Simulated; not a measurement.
# Pd2Ga4Lu2, r2SCAN +U: a self-consistent calculation at fixed positions

Program: an electronic-structure code (development build), plane waves with its own PAW datasets. The cell is a known structure type with other elements put in, then strained and with its atoms displaced. It was generated, and needn't be a real material.

## Input

Lengths are in Å, energies in eV and positions fractional. Keys for the starting density, mixing and convergence are left out.

```yaml
crystal:
  lattice:
    - [4.380339, -0.038241, -0.068916]
    - [2.233992, -5.036063, -0.133223]
    - [0.104054, -0.13013, -6.485884]
  atoms:
    - { symbol: Pd, position: [0.791382, 0.370711, 0.753918] }
    - { symbol: Pd, position: [0.223164, 0.558878, 0.22667] }
    - { symbol: Ga, position: [0.36312, 0.28049, 0.934624] }
    - { symbol: Ga, position: [0.643885, 0.746081, 0.423604] }
    - { symbol: Ga, position: [0.618835, 0.754146, 0.08703] }
    - { symbol: Ga, position: [0.406838, 0.273966, 0.553351] }
    - { symbol: Lu, position: [0.081438, 0.83062, 0.751269] }
    - { symbol: Lu, position: [0.898467, 0.175482, 0.246026] }
kpoints:
  mp_grid: { grid: [5, 4, 3], shift: [0.5, 0.0, 0.0] }
magnetization:
  spin_polarized: false
scf:
  occupations: { method: fermi_dirac }
  lower_state_search: "off"
hamiltonian:
  pseudopotentials: { kind: paw }
  xc: r2scan
  hubbard: { projectors: atomic, sites: [{ species: Pd, l: d, u_eff: 1.19 }] }
basis:
  ecutwfc: 500
```

## Result

- Free energy: -58624.7749 eV per cell, -7328.0969 eV per atom (its zero depends on the PAW datasets)
- Energy extrapolated to zero smearing: -58624.7309 eV per cell
- Valence electrons: 138
- k-points at the start of the run: 31
- Spin: not polarised

Electrons near each atom are the smooth valence density's integral over a sphere (radii in Å: Pd 1.40, Ga 1.40, Lu 1.40). The spheres may overlap, only waves up to 11 Å⁻¹ are summed, and the values aren't ionic charges.

| Atom | Electrons |
|---|---|
| Pd 1 | 17.56 |
| Pd 2 | 17.67 |
| Ga 3 | 12.42 |
| Ga 4 | 12.31 |
| Ga 5 | 12.39 |
| Ga 6 | 12.33 |
| Lu 7 | 22.84 |
| Lu 8 | 22.89 |

Eigenvalues of the Hubbard occupation matrices (for one spin):

- Pd 1 4d: 0.95 0.96 0.97 0.97 0.98
- Pd 2 4d: 0.95 0.96 0.97 0.97 0.98

Long-wave Fourier components of the smooth valence density, as its integral over the cell times exp(-iG·r), in electrons:

| h k l | d, Å | Re | Im |
|---|---|---|---|
| 0 0 1 | 6.480 | 2.83 | -2.84 |
| 0 1 0 | 5.013 | -8.61 | -5.67 |
| 0 1 1 | 4.043 | -3.75 | 2.86 |
| 1 1 0 | 4.037 | 18.5 | 6.87 |
| 1 0 0 | 3.988 | 9.38 | 3.47 |
| 0 1 -1 | 3.892 | 0.31 | -2.42 |
| 1 1 1 | 3.497 | -6.65 | 6.43 |
| 1 0 1 | 3.416 | 8.66 | -0.44 |
| 1 0 -1 | 3.377 | -4.71 | -7.90 |
| 1 1 -1 | 3.360 | 7.18 | -6.97 |
| 0 0 2 | 3.240 | -36.3 | -3.18 |
| 0 1 2 | 2.771 | 1.90 | 2.44 |
| 1 2 0 | 2.678 | 10.6 | -13.1 |
| 0 1 -2 | 2.674 | -2.39 | -0.70 |

This state isn't known to be the ground state.
